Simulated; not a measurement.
# MnBr2, PBE +U with spin-orbit coupling: a self-consistent calculation at fixed positions

Program: an electronic-structure code (development build), plane waves with its own PAW datasets. The cell is strained, with displaced atoms. It was generated, and needn't be a real material.

## Input

Lengths are in Å, energies in eV and positions fractional. Keys for the starting density, mixing and convergence are left out.

```yaml
crystal:
  lattice:
    - [3.839601, 0.004229, 0.003082]
    - [-1.916138, 3.320885, -0.01463]
    - [0.004995, -0.02449, 6.210322]
  atoms:
    - { symbol: Mn, position: [0.041855, 0.982194, 0.977142], spin: 4.5, spin_axis: [-0.29828, -0.13065, -0.9455] }
    - { symbol: Br, position: [0.354649, 0.675704, 0.227882] }
    - { symbol: Br, position: [0.49913, 0.259894, 0.776111] }
kpoints:
  mp_grid: { grid: [5, 5, 3], shift: [0.0, 0.5, 0.0] }
magnetization:
  noncollinear: true
  spin_orbit: true
scf:
  occupations: { method: fermi_dirac }
hamiltonian:
  pseudopotentials: { kind: paw_fr }
  xc: pbe
  hubbard:
    projectors: all-electron-ortho-atomic
    sites: [{ species: Mn, l: d, u_eff: 2.61 }]
basis:
  ecutwfc: 420
```

## Result

- Free energy: -9465.8811 eV per cell, -3155.2937 eV per atom (its zero depends on the PAW datasets)
- Energy extrapolated to zero smearing: -9465.8811 eV per cell
- Valence electrons: 29
- k-points at the start of the run: 75
- Spin: spinor wavefunctions
- Total spin moment of the cell: about (0.3, -4.0, -3.0) μB

Electrons near each atom are the smooth valence density's integral over a sphere (radii in Å: Mn 1.40, Br 1.40). The spheres may overlap, only waves up to 11 Å⁻¹ are summed, and the values aren't ionic charges. The spin moments are the program's own, under a smooth weight round each atom that overlaps its neighbours', so an atom can show some of a neighbour's spin and they needn't add up to the total.

| Atom | Electrons | Spin moment (x, y, z), μB |
|---|---|---|
| Mn 1 | 14.48 | 0.23, -3.25, -2.44 |
| Br 2 | 6.13 | 0.01, -0.09, -0.07 |
| Br 3 | 6.58 | 0.02, -0.24, -0.18 |

Eigenvalues of the Hubbard occupation matrices (spin and orbital together):

- Mn 1 3d: 0.02 0.07 0.08 0.10 0.20 0.97 0.99 0.99 1.00 1.00

Long-wave Fourier components of the smooth valence density, as its integral over the cell times exp(-iG·r), in electrons:

| h k l | d, Å | Re | Im |
|---|---|---|---|
| 0 0 1 | 6.210 | 15.0 | 1.85 |
| 1 0 0 | 3.328 | 4.97 | -5.65 |
| 0 1 0 | 3.323 | 9.09 | 0.82 |
| 1 -1 0 | 3.321 | 8.89 | -4.34 |
| 0 0 2 | 3.105 | 4.31 | 3.15 |
| 0 1 -1 | 2.939 | 4.79 | -1.54 |
| 1 0 -1 | 2.936 | 10.7 | -3.34 |
| 1 -1 1 | 2.935 | 15.0 | -1.08 |
| 1 0 1 | 2.930 | 7.26 | -2.66 |
| 1 -1 -1 | 2.922 | 3.54 | -6.55 |
| 0 1 1 | 2.920 | 14.7 | 3.51 |
| 0 1 -2 | 2.278 | 8.15 | -1.55 |
| 1 -1 2 | 2.274 | 9.87 | -0.38 |
| 1 0 -2 | 2.273 | 9.59 | -3.18 |

This state isn't known to be the ground state.
